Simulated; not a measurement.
# Ta2O5, LDA with spin-orbit coupling: a self-consistent calculation at fixed positions

Program: an electronic-structure code (development build), plane waves with its own PAW datasets. The cell is strained, with displaced atoms. It was generated, and needn't be a real material.

## Input

Lengths are in Å, energies in eV and positions fractional. Keys for the starting density, mixing and convergence are left out.

```yaml
crystal:
  lattice:
    - [2.64674905, 2.27171408, -0.00818967]
    - [2.67788976, -2.30634123, -0.05704028]
    - [1.93242878, -0.06992176, -5.65228289]
  atoms:
    - { symbol: Ta, position: [0.22839001, 0.20631562, 0.73181479] }
    - { symbol: Ta, position: [0.79017149, 0.78507214, 0.272874] }
    - { symbol: O, position: [0.35108968, 0.02325138, 0.07626508] }
    - { symbol: O, position: [0.98066461, 0.64729624, 0.93084387] }
    - { symbol: O, position: [0.76623539, 0.39531023, 0.67381276] }
    - { symbol: O, position: [0.58347186, 0.22240389, 0.32131349] }
    - { symbol: O, position: [0.20410526, 0.78896289, 0.49324921] }
kpoints:
  mp_grid: { grid: [5, 5, 3], shift: [0.0, 0.5, 0.0] }
magnetization:
  noncollinear: true
  spin_orbit: true
scf:
  occupations: { method: fermi_dirac }
hamiltonian:
  pseudopotentials: { kind: paw_fr }
  xc: lda
basis:
  ecutwfc: 420
```

## Result

- Free energy: -22186.7467 eV per cell, -3169.5352 eV per atom (its zero depends on the PAW datasets)
- Energy extrapolated to zero smearing: -22186.7447 eV per cell
- Valence electrons: 56
- k-points at the start of the run: 38
- Spin: spinor wavefunctions, with every site's spin moment under 0.01 μB

Electrons near each atom are the smooth valence density's integral over a sphere (radii in Å: Ta 1.40, O 0.95). The spheres may overlap, only waves up to 11 Å⁻¹ are summed, and the values aren't ionic charges.

| Atom | Electrons |
|---|---|
| Ta 1 | 11.96 |
| Ta 2 | 12.16 |
| O 3 | 5.73 |
| O 4 | 5.68 |
| O 5 | 5.97 |
| O 6 | 5.99 |
| O 7 | 5.78 |

Long-wave Fourier components of the smooth valence density, as its integral over the cell times exp(-iG·r), in electrons:

| h k l | d, Å | Re | Im |
|---|---|---|---|
| 0 0 1 | 5.627 | -3.05 | -0.50 |
| 0 1 0 | 3.391 | 3.61 | 0.28 |
| 1 0 0 | 3.372 | 2.41 | -0.89 |
| 0 1 1 | 3.275 | 11.5 | -5.72 |
| 1 0 1 | 3.204 | 10.7 | 4.77 |
| 0 0 2 | 2.814 | -7.13 | 0.32 |
| 1 0 -1 | 2.657 | -5.77 | -7.33 |
| 1 1 1 | 2.644 | -0.99 | 0.18 |
| 0 1 -1 | 2.636 | -6.54 | 7.47 |
| 1 1 0 | 2.509 | -7.29 | 0.88 |
| 0 1 2 | 2.480 | -4.14 | 7.59 |
| 1 0 2 | 2.425 | -1.31 | -6.38 |
| 1 1 2 | 2.292 | -3.72 | -0.54 |
| 1 -1 0 | 2.288 | -2.44 | -14.2 |

This state isn't known to be the ground state.
